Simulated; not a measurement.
# Sn2S2Ni3, r2SCAN: a self-consistent calculation at fixed positions

Program: an electronic-structure code (development build), plane waves with its own PAW datasets. The cell is strained, with displaced atoms. It was generated, and needn't be a real material.

## Input

Lengths are in Å, energies in eV and positions fractional. Keys for the starting density, mixing and convergence are left out.

```yaml
crystal:
  lattice:
    - [2.787305, 1.565074, 4.427583]
    - [-2.775417, 1.542379, 4.428337]
    - [-0.01371, -3.247376, 4.478135]
  atoms:
    - { symbol: Sn, position: [0.506334, 0.494658, 0.476364] }
    - { symbol: S, position: [0.220993, 0.20011, 0.224483] }
    - { symbol: S, position: [0.800874, 0.767105, 0.762646] }
    - { symbol: Ni, position: [0.516828, 0.489547, 0.9992] }
    - { symbol: Ni, position: [0.012849, 0.523919, 0.495614] }
    - { symbol: Ni, position: [0.528897, 0.000932, 0.522637] }
    - { symbol: Sn, position: [0.023764, 0.992609, 0.027277] }
kpoints:
  mp_grid: { grid: [4, 4, 4], shift: [0.5, 0.0, 0.5] }
magnetization:
  spin_polarized: false
scf:
  occupations: { method: fermi_dirac }
  lower_state_search: "off"
hamiltonian:
  pseudopotentials: { kind: paw }
  xc: r2scan
basis:
  ecutwfc: 500
```

## Result

- Free energy: -31426.8203 eV per cell, -4489.5458 eV per atom (its zero depends on the PAW datasets)
- Energy extrapolated to zero smearing: -31426.7670 eV per cell
- Valence electrons: 94
- k-points at the start of the run: 32
- Spin: not polarised

Electrons near each atom are the smooth valence density's integral over a sphere (radii in Å: Sn 1.40, S 1.32, Ni 1.38). The spheres may overlap, only waves up to 11 Å⁻¹ are summed, and the values aren't ionic charges.

| Atom | Electrons |
|---|---|
| Sn 1 | 12.19 |
| S 2 | 5.40 |
| S 3 | 5.86 |
| Ni 4 | 17.88 |
| Ni 5 | 18.07 |
| Ni 6 | 18.05 |
| Sn 7 | 12.19 |

Long-wave Fourier components of the smooth valence density, as the integral over the cell of the density times exp(-iG·r), in electrons:

| h k l | d, Å | Re | Im |
|---|---|---|---|
| 0 0 1 | 4.547 | -14.7 | -1.47 |
| 1 0 0 | 4.526 | -13.5 | 1.93 |
| 0 1 0 | 4.498 | -13.8 | 1.53 |
| 1 1 1 | 4.444 | 41.1 | -13.5 |
| 0 1 1 | 3.931 | -2.51 | -1.12 |
| 1 0 1 | 3.912 | -3.58 | -4.35 |
| 1 1 0 | 3.857 | -1.44 | 4.42 |
| 1 0 -1 | 2.784 | 6.47 | 0.60 |
| 1 -1 0 | 2.781 | 6.30 | -3.67 |
| 1 1 2 | 2.765 | 5.96 | 7.23 |
| 0 1 -1 | 2.764 | 6.09 | -3.90 |
| 2 1 1 | 2.730 | 5.41 | 2.35 |
| 1 2 1 | 2.724 | 4.64 | 0.11 |
| 1 -1 -1 | 2.381 | 36.0 | -0.78 |

This state isn't known to be the ground state. Spin polarisation was switched off, and a magnetic state may lie much lower.
